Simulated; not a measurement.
# As2Zn2Na2, a composed functional: a self-consistent calculation at fixed positions

Program: an electronic-structure code (development build), plane waves with its own PAW datasets. The cell is a known structure type with other elements put in, at an estimated volume. It was generated, and needn't be a real material.

## Input

Lengths are in Å, energies in eV and positions fractional. Keys for the starting density, mixing and convergence are left out.

```yaml
crystal:
  lattice:
    - [4.377745, 0.0, 0.0]
    - [0.0, 4.377745, 0.0]
    - [0.0, 0.0, 7.066634]
  atoms:
    - { symbol: As, position: [0.25, 0.25, 0.21441] }
    - { symbol: As, position: [0.75, 0.75, 0.78559] }
    - { symbol: Zn, position: [0.75, 0.25, 0.0] }
    - { symbol: Zn, position: [0.25, 0.75, 0.0] }
    - { symbol: Na, position: [0.25, 0.25, 0.63048] }
    - { symbol: Na, position: [0.75, 0.75, 0.36952] }
kpoints:
  mp_grid: { grid: [3, 3, 2], shift: [0, 0, 0] }
magnetization:
  spin_polarized: false
scf:
  occupations: { method: gaussian, width: 0.118 }
hamiltonian:
  pseudopotentials: { kind: paw }
  xc: { preset: r2scan0, exx: 0.4 }
basis:
  ecutwfc: 500
```

## Result

The hybrid ran on the mesh above. Its free energy and density were then corrected to a 4×4×3 mesh, by adding the change that an r2SCAN run showed between the two meshes.

- Free energy: -19352.8598 eV per cell, -3225.4766 eV per atom (its zero depends on the PAW datasets)
- Valence electrons: 72
- k-points at the start of the run: 6
- Spin: not polarised

Electrons near each atom are the smooth valence density's integral over a sphere (radii in Å: As 1.40, Zn 1.40, Na 1.40). The spheres may overlap, only waves up to 11 Å⁻¹ are summed, and the values aren't ionic charges.

| Atom | Electrons |
|---|---|
| As 1 | 14.11 |
| As 2 | 14.11 |
| Zn 3 | 11.11 |
| Zn 4 | 11.11 |
| Na 5 | 8.20 |
| Na 6 | 8.20 |

Long-wave Fourier components of the smooth valence density, as its integral over the cell times exp(-iG·r), in electrons:

| h k l | d, Å | Re | Im |
|---|---|---|---|
| 0 0 1 | 7.067 | 17.0 | 0.00 |
| 0 1 1 | 3.721 | -12.0 | 0.00 |
| 0 1 -1 | 3.721 | 12.0 | 0.00 |
| 1 0 1 | 3.721 | -12.0 | 0.00 |
| 1 0 -1 | 3.721 | 12.0 | 0.00 |
| 0 0 2 | 3.533 | -2.91 | 0.00 |
| 1 1 0 | 3.095 | -16.9 | 0.00 |
| 1 -1 0 | 3.095 | 16.9 | 0.00 |
| 1 1 1 | 2.835 | 21.0 | 0.00 |
| 1 1 -1 | 2.835 | 21.0 | 0.00 |
| 1 -1 1 | 2.835 | -21.0 | 0.00 |
| 1 -1 -1 | 2.835 | -21.0 | 0.00 |
| 0 1 2 | 2.749 | -21.0 | 0.00 |
| 0 1 -2 | 2.749 | 21.0 | 0.00 |

This state isn't known to be the ground state.
